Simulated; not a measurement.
# Nb3Ir3Si3, a composed functional: a self-consistent calculation at fixed positions

Program: an electronic-structure code (development build), plane waves with its own PAW datasets. The cell is a known structure type with other elements put in, at an estimated volume. It was generated, and needn't be a real material.

## Input

Lengths are in Å, energies in eV and positions fractional. Keys for the starting density, mixing and convergence are left out.

```yaml
crystal:
  lattice:
    - [6.418011, 0.0, 0.0]
    - [-3.209005, 5.558161, 0.0]
    - [0.0, 0.0, 3.554114]
  atoms:
    - { symbol: Nb, position: [0.589, 0.0, 0.5] }
    - { symbol: Nb, position: [0.411, 0.411, 0.5] }
    - { symbol: Nb, position: [0.0, 0.589, 0.5] }
    - { symbol: Ir, position: [0.242, 0.0, 0.0] }
    - { symbol: Ir, position: [0.758, 0.758, 0.0] }
    - { symbol: Ir, position: [0.0, 0.242, 0.0] }
    - { symbol: Si, position: [0.3333, 0.6667, 0.0] }
    - { symbol: Si, position: [0.6667, 0.3333, 0.0] }
    - { symbol: Si, position: [0.0, 0.0, 0.5] }
kpoints:
  mp_grid: { grid: [3, 3, 5], shift: [0.0, 0.0, 0.0] }
magnetization:
  spin_polarized: false
scf:
  occupations: { method: fermi_dirac }
  lower_state_search: "off"
hamiltonian:
  pseudopotentials: { kind: paw }
  xc: { exchange: r2scan, correlation: pbe }
basis:
  ecutwfc: 500
```

## Result

- Free energy: -51452.9437 eV per cell, -5716.9937 eV per atom (its zero depends on the PAW datasets)
- Energy extrapolated to zero smearing: -51452.8539 eV per cell
- Valence electrons: 102
- k-points at the start of the run: 12
- Spin: not polarised

Electrons near each atom are the smooth valence density's integral over a sphere (radii in Å: Nb 1.40, Ir 1.40, Si 1.40). The spheres may overlap, only waves up to 11 Å⁻¹ are summed, and the values aren't ionic charges.

| Atom | Electrons |
|---|---|
| Nb 1 | 11.48 |
| Nb 2 | 11.48 |
| Nb 3 | 11.48 |
| Ir 4 | 16.52 |
| Ir 5 | 16.52 |
| Ir 6 | 16.52 |
| Si 7 | 4.16 |
| Si 8 | 4.16 |
| Si 9 | 4.86 |

Long-wave Fourier components of the smooth valence density, as the integral over the cell of the density times exp(-iG·r), in electrons:

| h k l | d, Å | Re | Im |
|---|---|---|---|
| 0 1 0 | 5.558 | 8.53 | 0.00 |
| 1 0 0 | 5.558 | 8.53 | 0.00 |
| 1 -1 0 | 5.558 | 8.52 | 0.00 |
| 0 0 1 | 3.554 | 12.1 | 0.00 |
| 1 1 0 | 3.209 | -14.7 | -5.94 |
| 1 -2 0 | 3.209 | -14.7 | -5.94 |
| 2 -1 0 | 3.209 | -14.7 | 5.94 |
| 0 1 1 | 2.994 | 13.4 | 0.00 |
| 0 1 -1 | 2.994 | 13.4 | 0.00 |
| 1 0 1 | 2.994 | 13.4 | 0.00 |
| 1 0 -1 | 2.994 | 13.4 | 0.00 |
| 1 -1 1 | 2.994 | 13.4 | 0.00 |
| 1 -1 -1 | 2.994 | 13.4 | 0.00 |
| 0 2 0 | 2.779 | 2.34 | 0.00 |

This state isn't known to be the ground state.
